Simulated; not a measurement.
# KCuO3, B3LYP: a self-consistent calculation at fixed positions

Program: an electronic-structure code (development build), plane waves with its own PAW datasets. The cell is a known structure type with other elements put in, at an estimated volume. It was generated, and needn't be a real material.

## Input

Lengths are in Å, energies in eV and positions fractional. Keys for the starting density, mixing and convergence are left out.

```yaml
crystal:
  lattice:
    - [3.95807842, 0.0, 0.0]
    - [0.0, 3.95807842, 0.0]
    - [0.0, 0.0, 3.95807842]
  atoms:
    - { symbol: K, position: [0.5, 0.5, 0.5], spin: 0.0 }
    - { symbol: Cu, position: [0.0, 0.0, 0.0], spin: 1.0 }
    - { symbol: O, position: [0.5, 0.0, 0.0], spin: 0.0 }
    - { symbol: O, position: [0.0, 0.5, 0.0], spin: 0.0 }
    - { symbol: O, position: [0.0, 0.0, 0.5], spin: 0.0 }
kpoints:
  mp_grid: { grid: [5, 5, 5], shift: [0, 0, 0] }
magnetization:
  spin_polarized: true
scf:
  occupations: { method: methfessel_paxton, width: 0.0287 }
hamiltonian:
  pseudopotentials: { kind: paw }
  xc: b3lyp
basis:
  ecutwfc: 420
```

## Result

- Free energy: -9877.4926 eV per cell, -1975.4985 eV per atom (its zero depends on the PAW datasets)
- Energy extrapolated to zero smearing: -9877.4925 eV per cell
- Valence electrons: 46
- k-points at the start of the run: 10
- Spin: collinear
- Total spin moment of the cell: about 3.2 μB

Electrons near each atom are the smooth valence density's integral over a sphere (radii in Å: K 1.40, Cu 1.40, O 0.95). The spheres may overlap, only waves up to 11 Å⁻¹ are summed, and the values aren't ionic charges. The spin moments are the program's own, from other spheres that don't overlap.

| Atom | Electrons | Spin moment, μB |
|---|---|---|
| K 1 | 7.91 | 0.00 |
| Cu 2 | 19.17 | 0.61 |
| O 3 | 5.51 | 0.65 |
| O 4 | 5.46 | 0.80 |
| O 5 | 5.44 | 0.86 |

Long-wave Fourier components of the smooth valence density, as its integral over the cell times exp(-iG·r), in electrons:

| h k l | d, Å | Re | Im |
|---|---|---|---|
| 0 0 1 | 3.958 | 14.7 | 0.00 |
| 0 1 0 | 3.958 | 14.7 | 0.00 |
| 1 0 0 | 3.958 | 14.7 | 0.00 |
| 0 1 1 | 2.799 | 14.6 | 0.00 |
| 0 1 -1 | 2.799 | 14.6 | 0.00 |
| 1 0 1 | 2.799 | 14.4 | 0.00 |
| 1 0 -1 | 2.799 | 14.4 | 0.00 |
| 1 1 0 | 2.799 | 14.3 | 0.00 |
| 1 -1 0 | 2.799 | 14.3 | 0.00 |
| 1 1 1 | 2.285 | -1.69 | 0.00 |
| 1 1 -1 | 2.285 | -1.69 | 0.00 |
| 1 -1 1 | 2.285 | -1.69 | 0.00 |
| 1 -1 -1 | 2.285 | -1.69 | 0.00 |
| 0 0 2 | 1.979 | 22.6 | 0.00 |

This state isn't known to be the ground state.
